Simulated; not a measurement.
# Bi4La2Pt2SrPdSn3, a composed functional: a self-consistent calculation at fixed positions

Program: an electronic-structure code (development build), plane waves with its own PAW datasets. The cell is a stack of two films. It was generated, and needn't be a real material.

## Input

Lengths are in Å, energies in eV and positions fractional. Keys for the starting density, mixing and convergence are left out.

```yaml
crystal:
  lattice:
    - [4.654318, 0.108589, -0.002796]
    - [0.108589, 4.552192, -0.000929]
    - [-0.009436, -0.003136, 15.685425]
  atoms:
    - { symbol: Bi, position: [0.020287, 0.710617, 0.111874] }
    - { symbol: Bi, position: [0.507867, 0.218948, 0.328616] }
    - { symbol: La, position: [0.523588, 0.214587, 0.07664] }
    - { symbol: La, position: [0.024604, 0.717835, 0.355778] }
    - { symbol: Bi, position: [0.516585, 0.700714, 0.519581] }
    - { symbol: Bi, position: [0.005499, 0.20463, 0.517534] }
    - { symbol: Pt, position: [0.522283, 0.70385, 0.220404] }
    - { symbol: Pt, position: [0.013696, 0.210623, 0.217989] }
    - { symbol: Sr, position: [0.864611, 0.715264, 0.755238] }
    - { symbol: Pd, position: [0.354601, 0.218052, 0.649681] }
    - { symbol: Sn, position: [0.861704, 0.206249, 0.942433] }
    - { symbol: Sn, position: [0.373832, 0.708033, 0.943422] }
    - { symbol: Sn, position: [0.355985, 0.202949, 0.824476] }
kpoints:
  mp_grid: { grid: [4, 4, 2], shift: [0.5, 0.5, 0.0] }
magnetization:
  spin_polarized: false
scf:
  occupations: { method: fermi_dirac }
  lower_state_search: "off"
hamiltonian:
  pseudopotentials: { kind: paw }
  xc:
    exchange: { pbe: { weight: 1.0, kappa: 0.757, mu: 0.1302 } }
    correlation: pbesol
basis:
  ecutwfc: 420
```

## Result

- Free energy: -114419.1996 eV per cell, -8801.4769 eV per atom (its zero depends on the PAW datasets)
- Energy extrapolated to zero smearing: -114419.0860 eV per cell
- Valence electrons: 188
- k-points at the start of the run: 16
- Spin: not polarised

Electrons near each atom are the smooth valence density's integral over a sphere (radii in Å: Bi 1.40, La 1.40, Pt 1.40, Sr 1.40, Pd 1.40, Sn 1.40). The spheres may overlap, only waves up to 11 Å⁻¹ are summed, and the values aren't ionic charges.

| Atom | Electrons |
|---|---|
| Bi 1 | 13.00 |
| Bi 2 | 12.98 |
| La 3 | 8.46 |
| La 4 | 8.30 |
| Bi 5 | 12.83 |
| Bi 6 | 12.89 |
| Pt 7 | 17.00 |
| Pt 8 | 17.00 |
| Sr 9 | 7.99 |
| Pd 10 | 17.19 |
| Sn 11 | 12.44 |
| Sn 12 | 12.36 |
| Sn 13 | 12.35 |

Long-wave Fourier components of the smooth valence density, as its integral over the cell times exp(-iG·r), in electrons:

| h k l | d, Å | Re | Im |
|---|---|---|---|
| 0 0 1 | 15.685 | 6.49 | -21.0 |
| 0 0 2 | 7.843 | -8.89 | -7.99 |
| 0 0 3 | 5.229 | -11.6 | 29.5 |
| 1 0 0 | 4.650 | -11.9 | -14.0 |
| 0 1 0 | 4.548 | 3.48 | -18.6 |
| 1 0 -1 | 4.460 | -6.03 | 12.0 |
| 1 0 1 | 4.457 | 17.1 | -5.23 |
| 0 1 -1 | 4.369 | -14.5 | 2.89 |
| 0 1 1 | 4.368 | 12.5 | 11.8 |
| 1 0 -2 | 4.002 | 9.02 | 9.05 |
| 1 0 2 | 3.998 | -0.15 | -0.70 |
| 0 1 -2 | 3.935 | -3.05 | 4.52 |
| 0 1 2 | 3.934 | 0.37 | 8.10 |
| 0 0 4 | 3.921 | 10.7 | 6.32 |

This state isn't known to be the ground state.
